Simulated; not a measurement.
# Ca2In4Nd2, r2SCAN: a self-consistent calculation at fixed positions

Program: an electronic-structure code (development build), plane waves with its own PAW datasets. The cell is a known structure type with other elements put in, at an estimated volume. It was generated, and needn't be a real material.

## Input

Lengths are in Å, energies in eV and positions fractional. Keys for the starting density, mixing and convergence are left out.

```yaml
crystal:
  lattice:
    - [4.77542186, 0.0, 0.0]
    - [2.38771043, -5.63748984, 0.0]
    - [0.0, 0.0, -7.910503]
  atoms:
    - { symbol: Ca, position: [0.78901, 0.42198, 0.75] }
    - { symbol: Ca, position: [0.21099, 0.57802, 0.25] }
    - { symbol: In, position: [0.36479, 0.27042, 0.94911] }
    - { symbol: In, position: [0.63521, 0.72958, 0.44911] }
    - { symbol: In, position: [0.63521, 0.72958, 0.05089] }
    - { symbol: In, position: [0.36479, 0.27042, 0.55089] }
    - { symbol: Nd, position: [0.07562, 0.84876, 0.75] }
    - { symbol: Nd, position: [0.92438, 0.15124, 0.25] }
kpoints:
  mp_grid: { grid: [4, 3, 3], shift: [0.5, 0.5, 0.0] }
magnetization:
  spin_polarized: false
scf:
  occupations: { method: gaussian, width: 0.1189 }
  lower_state_search: standard
hamiltonian:
  pseudopotentials: { kind: paw }
  xc: r2scan
basis:
  ecutwfc: 500
```

## Result

- Free energy: -40776.9250 eV per cell, -5097.1156 eV per atom (its zero depends on the PAW datasets)
- Energy extrapolated to zero smearing: -40776.7845 eV per cell
- Valence electrons: 100
- k-points at the start of the run: 12
- Spin: not polarised

Electrons near each atom are the smooth valence density's integral over a sphere (radii in Å: Ca 1.40, In 1.40, Nd 1.40). The spheres may overlap, only waves up to 11 Å⁻¹ are summed, and the values aren't ionic charges.

| Atom | Electrons |
|---|---|
| Ca 1 | 8.68 |
| Ca 2 | 8.68 |
| In 3 | 11.57 |
| In 4 | 11.57 |
| In 5 | 11.57 |
| In 6 | 11.57 |
| Nd 7 | 11.49 |
| Nd 8 | 11.49 |

Long-wave Fourier components of the smooth valence density, as its integral over the cell times exp(-iG·r), in electrons:

| h k l | d, Å | Re | Im |
|---|---|---|---|
| 0 1 0 | 5.638 | -7.30 | 0.00 |
| 0 1 1 | 4.591 | 3.83 | 0.00 |
| 0 1 -1 | 4.591 | -3.83 | 0.00 |
| 1 1 0 | 4.397 | -5.80 | 0.00 |
| 1 0 0 | 4.397 | -5.82 | 0.00 |
| 0 0 2 | 3.955 | -0.87 | 0.00 |
| 1 1 1 | 3.843 | -3.30 | 0.00 |
| 1 1 -1 | 3.843 | 3.30 | 0.00 |
| 1 0 1 | 3.843 | 3.30 | 0.00 |
| 1 0 -1 | 3.843 | -3.30 | 0.00 |
| 0 1 2 | 3.238 | -1.18 | 0.00 |
| 0 1 -2 | 3.238 | -1.18 | 0.00 |
| 1 2 0 | 2.953 | 19.2 | 0.00 |
| 1 -1 0 | 2.953 | 19.2 | 0.00 |

This state isn't known to be the ground state.
